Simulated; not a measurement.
# O2Pd2, r2SCAN with spin-orbit coupling: a self-consistent calculation at fixed positions

Program: an electronic-structure code (development build), plane waves with its own PAW datasets. The cell is strained, with displaced atoms. It was generated, and needn't be a real material.

## Input

Lengths are in Å, energies in eV and positions fractional. Keys for the starting density, mixing and convergence are left out.

```yaml
crystal:
  lattice:
    - [3.052461, -0.013852, -0.01635]
    - [-0.013852, 2.98555, -0.024278]
    - [-0.028747, -0.042688, 5.24522]
  atoms:
    - { symbol: O, position: [0.006095, 0.000179, 0.24647] }
    - { symbol: O, position: [0.97942, 0.003108, 0.751125] }
    - { symbol: Pd, position: [0.488551, 0.000107, 0.006762], spin: 1, spin_axis: [-0.00548, -0.00814, 0.99995] }
    - { symbol: Pd, position: [0.013241, 0.49563, 0.510613], spin: 1, spin_axis: [-0.00548, -0.00814, 0.99995] }
kpoints:
  mp_grid: { grid: [6, 6, 4], shift: [0.0, 0.5, 0.5] }
magnetization:
  noncollinear: true
  spin_orbit: true
scf:
  occupations: { method: fermi_dirac }
hamiltonian:
  pseudopotentials: { kind: paw_fr }
  xc: r2scan
basis:
  ecutwfc: 500
```

## Result

- Free energy: -15091.0534 eV per cell, -3772.7634 eV per atom (its zero depends on the PAW datasets)
- Energy extrapolated to zero smearing: -15091.0426 eV per cell
- Valence electrons: 48
- k-points at the start of the run: 144
- Spin: spinor wavefunctions, with every site's spin moment under 0.01 μB

Electrons near each atom are the smooth valence density's integral over a sphere (radii in Å: O 0.95, Pd 1.40). The spheres may overlap, only waves up to 11 Å⁻¹ are summed, and the values aren't ionic charges.

| Atom | Electrons |
|---|---|
| O 1 | 5.76 |
| O 2 | 5.78 |
| Pd 3 | 17.69 |
| Pd 4 | 17.73 |

Long-wave Fourier components of the smooth valence density, as the integral over the cell of the density times exp(-iG·r), in electrons:

| h k l | d, Å | Re | Im |
|---|---|---|---|
| 0 0 1 | 5.245 | 0.18 | 0.37 |
| 1 0 0 | 3.052 | 8.63 | -1.41 |
| 0 1 0 | 2.985 | 8.56 | -0.42 |
| 1 0 -1 | 2.651 | -20.0 | -1.00 |
| 1 0 1 | 2.626 | -21.1 | 1.17 |
| 0 0 2 | 2.622 | 12.6 | -2.39 |
| 0 1 -1 | 2.613 | 20.5 | 1.39 |
| 0 1 1 | 2.576 | 20.4 | -0.83 |
| 1 -1 0 | 2.144 | -9.73 | 0.67 |
| 1 1 0 | 2.124 | -9.62 | 0.10 |
| 1 0 -2 | 2.000 | -6.01 | -0.98 |
| 1 -1 1 | 1.988 | -0.58 | -1.54 |
| 0 1 -2 | 1.986 | -6.02 | -0.43 |
| 1 1 -1 | 1.982 | 0.58 | -0.74 |

This state isn't known to be the ground state.
